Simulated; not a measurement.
# La2Ni2O6, a composed functional: a self-consistent calculation at fixed positions

Program: an electronic-structure code (development build), plane waves with its own PAW datasets. The cell is a known structure type with other elements put in, at an estimated volume. It was generated, and needn't be a real material.

## Input

Lengths are in Å, energies in eV and positions fractional. Keys for the starting density, mixing and convergence are left out.

```yaml
crystal:
  lattice:
    - [2.813017, 1.624095, 4.558763]
    - [-2.813017, 1.624095, 4.558763]
    - [0.0, -3.248189, 4.558763]
  atoms:
    - { symbol: La, position: [0.25, 0.25, 0.25] }
    - { symbol: La, position: [0.75, 0.75, 0.75] }
    - { symbol: Ni, position: [0.0, 0.0, 0.0] }
    - { symbol: Ni, position: [0.5, 0.5, 0.5] }
    - { symbol: O, position: [0.30786, 0.19204, 0.75] }
    - { symbol: O, position: [0.75, 0.30786, 0.19204] }
    - { symbol: O, position: [0.19204, 0.75, 0.30786] }
    - { symbol: O, position: [0.69214, 0.80796, 0.25] }
    - { symbol: O, position: [0.25, 0.69214, 0.80796] }
    - { symbol: O, position: [0.80796, 0.25, 0.69214] }
kpoints:
  mp_grid: { grid: [4, 4, 4], shift: [0.5, 0.5, 0.5] }
magnetization:
  spin_polarized: false
scf:
  occupations: { method: fermi_dirac }
  lower_state_search: "off"
hamiltonian:
  pseudopotentials: { kind: paw }
  xc: { exchange: slater, correlation: vwn5 }
basis:
  ecutwfc: 420
```

## Result

- Free energy: -27039.0657 eV per cell, -2703.9066 eV per atom (its zero depends on the PAW datasets)
- Energy extrapolated to zero smearing: -27038.9808 eV per cell
- Valence electrons: 94
- k-points at the start of the run: 12
- Spin: not polarised

Electrons near each atom are the smooth valence density's integral over a sphere (radii in Å: La 1.40, Ni 1.38, O 0.95). The spheres may overlap, only waves up to 11 Å⁻¹ are summed, and the values aren't ionic charges.

| Atom | Electrons |
|---|---|
| La 1 | 8.10 |
| La 2 | 8.10 |
| Ni 3 | 18.00 |
| Ni 4 | 18.00 |
| O 5 | 5.57 |
| O 6 | 5.57 |
| O 7 | 5.57 |
| O 8 | 5.57 |
| O 9 | 5.57 |
| O 10 | 5.57 |

Long-wave Fourier components of the smooth valence density, as its integral over the cell times exp(-iG·r), in electrons:

| h k l | d, Å | Re | Im |
|---|---|---|---|
| 1 1 1 | 4.559 | 0.02 | 0.00 |
| 0 1 1 | 3.968 | 27.1 | 0.00 |
| 1 0 1 | 3.968 | 27.1 | 0.00 |
| 1 1 0 | 3.968 | 27.1 | 0.00 |
| 0 1 -1 | 2.813 | 23.6 | 0.00 |
| 1 0 -1 | 2.813 | 23.6 | 0.00 |
| 1 -1 0 | 2.813 | 23.6 | 0.00 |
| 1 1 2 | 2.799 | 25.6 | 0.00 |
| 1 2 1 | 2.799 | 25.6 | 0.00 |
| 2 1 1 | 2.799 | 25.6 | 0.00 |
| 0 1 2 | 2.394 | -10.3 | 0.00 |
| 1 0 2 | 2.394 | 10.3 | 0.00 |
| 0 2 1 | 2.394 | 10.3 | 0.00 |
| 1 2 0 | 2.394 | -10.3 | 0.00 |

This state isn't known to be the ground state.
